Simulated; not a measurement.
# OsTi, r2SCAN: a self-consistent calculation at fixed positions

Program: an electronic-structure code (development build), plane waves with its own PAW datasets. The cell matches entry 1537945 of the Crystallography Open Database, at 1.045 times its volume per atom.

## Input

Lengths are in Å, energies in eV and positions fractional. Keys for the starting density, mixing and convergence are left out.

```yaml
crystal:
  lattice:
    - [3.125107, 0.0, 0.0]
    - [0.0, 3.125107, 0.0]
    - [0.0, 0.0, 3.125107]
  atoms:
    - { symbol: Os, position: [0.0, 0.0, 0.0] }
    - { symbol: Ti, position: [0.5, 0.5, 0.5] }
kpoints:
  mp_grid: { grid: [6, 6, 6], shift: [0.5, 0.5, 0.5] }
magnetization:
  spin_polarized: false
scf:
  occupations: { method: fermi_dirac }
  lower_state_search: "off"
hamiltonian:
  pseudopotentials: { kind: paw }
  xc: r2scan
basis:
  ecutwfc: 500
```

## Result

- Free energy: -13903.5927 eV per cell, -6951.7963 eV per atom (its zero depends on the PAW datasets)
- Energy extrapolated to zero smearing: -13903.5884 eV per cell
- Valence electrons: 28
- k-points at the start of the run: 10
- Spin: not polarised

Electrons near each atom are the smooth valence density's integral over a sphere (radii in Å: Os 1.40, Ti 1.40). The spheres may overlap, only waves up to 11 Å⁻¹ are summed, and the values aren't ionic charges.

| Atom | Electrons |
|---|---|
| Os 1 | 14.93 |
| Ti 2 | 11.16 |

Long-wave Fourier components of the smooth valence density, as its integral over the cell times exp(-iG·r), in electrons:

| h k l | d, Å | Re | Im |
|---|---|---|---|
| 0 0 1 | 3.125 | 1.98 | 0.00 |
| 0 1 0 | 3.125 | 1.98 | 0.00 |
| 1 0 0 | 3.125 | 1.98 | 0.00 |
| 0 1 1 | 2.210 | 11.4 | 0.00 |
| 0 1 -1 | 2.210 | 11.4 | 0.00 |
| 1 0 1 | 2.210 | 11.4 | 0.00 |
| 1 0 -1 | 2.210 | 11.4 | 0.00 |
| 1 1 0 | 2.210 | 11.4 | 0.00 |
| 1 -1 0 | 2.210 | 11.4 | 0.00 |
| 1 1 1 | 1.804 | -0.03 | 0.00 |
| 1 1 -1 | 1.804 | -0.03 | 0.00 |
| 1 -1 1 | 1.804 | -0.03 | 0.00 |
| 1 -1 -1 | 1.804 | -0.03 | 0.00 |
| 0 0 2 | 1.563 | 6.04 | 0.00 |

This state isn't known to be the ground state.
